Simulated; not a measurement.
# Pb2V2O6, PBE +U: a self-consistent calculation at fixed positions

Program: an electronic-structure code (development build), plane waves with its own PAW datasets. The cell matches entry 4004042 of the Crystallography Open Database, at 0.971 times its volume per atom.

## Input

Lengths are in Å, energies in eV and positions fractional. Keys for the starting density, mixing and convergence are left out.

```yaml
crystal:
  lattice:
    - [3.76701571, 3.76701571, 0.0]
    - [3.76701571, -3.76701571, 0.0]
    - [0.0, 0.0, 4.63143951]
  atoms:
    - { symbol: Pb, position: [0.0, 0.0, 0.0] }
    - { symbol: Pb, position: [0.5, 0.5, 0.0] }
    - { symbol: V, position: [0.0, 0.5, 0.5668] }
    - { symbol: V, position: [0.5, 0.0, 0.5668] }
    - { symbol: O, position: [0.0, 0.5, 0.2102] }
    - { symbol: O, position: [0.5, 0.0, 0.2102] }
    - { symbol: O, position: [0.25, 0.25, 0.6889] }
    - { symbol: O, position: [0.75, 0.75, 0.6889] }
    - { symbol: O, position: [0.25, 0.75, 0.6889] }
    - { symbol: O, position: [0.75, 0.25, 0.6889] }
kpoints:
  mp_grid: { grid: [4, 4, 4], shift: [0.0, 0.0, 0.5] }
magnetization:
  spin_polarized: true
scf:
  occupations: { method: gaussian, width: 0.0802 }
hamiltonian:
  pseudopotentials: { kind: paw }
  xc: pbe
  hubbard:
    projectors: all-electron-ortho-atomic
    sites: [{ species: V, l: d, u: 2.34, j: 0.44 }]
basis:
  ecutwfc: 420
```

## Result

- Free energy: -33042.8896 eV per cell, -3304.2890 eV per atom (its zero depends on the PAW datasets)
- Energy extrapolated to zero smearing: -33042.8896 eV per cell
- Valence electrons: 90
- k-points at the start of the run: 32 (the crystal's symmetry wasn't imposed)
- Spin: collinear
- Total spin moment of the cell: about 0.0 μB

Electrons near each atom are the smooth valence density's integral over a sphere (radii in Å: Pb 1.40, V 1.40, O 0.95). The spheres may overlap, only waves up to 11 Å⁻¹ are summed, and the values aren't ionic charges. The spin moments are the program's own, from other spheres that don't overlap.

| Atom | Electrons | Spin moment, μB |
|---|---|---|
| Pb 1 | 11.97 | 0.00 |
| Pb 2 | 11.97 | 0.00 |
| V 3 | 13.57 | -0.67 |
| V 4 | 13.57 | 0.67 |
| O 5 | 5.72 | 0.06 |
| O 6 | 5.72 | -0.06 |
| O 7 | 5.73 | 0.00 |
| O 8 | 5.73 | 0.00 |
| O 9 | 5.73 | 0.00 |
| O 10 | 5.73 | 0.00 |

Long-wave Fourier components of the smooth valence density, as its integral over the cell times exp(-iG·r), in electrons:

| h k l | d, Å | Re | Im |
|---|---|---|---|
| 0 0 1 | 4.631 | -3.75 | 17.9 |
| 1 1 0 | 3.767 | -10.5 | 0.00 |
| 1 -1 0 | 3.767 | -10.5 | 0.00 |
| 1 1 1 | 2.922 | 27.2 | 1.93 |
| 1 1 -1 | 2.922 | 27.2 | -1.93 |
| 1 -1 1 | 2.922 | 27.2 | 1.93 |
| 1 -1 -1 | 2.922 | 27.2 | -1.93 |
| 2 0 0 | 2.664 | 19.7 | 0.00 |
| 0 2 0 | 2.664 | 19.7 | 0.00 |
| 0 0 2 | 2.316 | 2.97 | -23.7 |
| 2 0 1 | 2.309 | 5.90 | -15.2 |
| 2 0 -1 | 2.309 | 5.90 | 15.2 |
| 0 2 1 | 2.309 | 5.90 | -15.2 |
| 0 2 -1 | 2.309 | 5.90 | 15.2 |

This state isn't known to be the ground state.
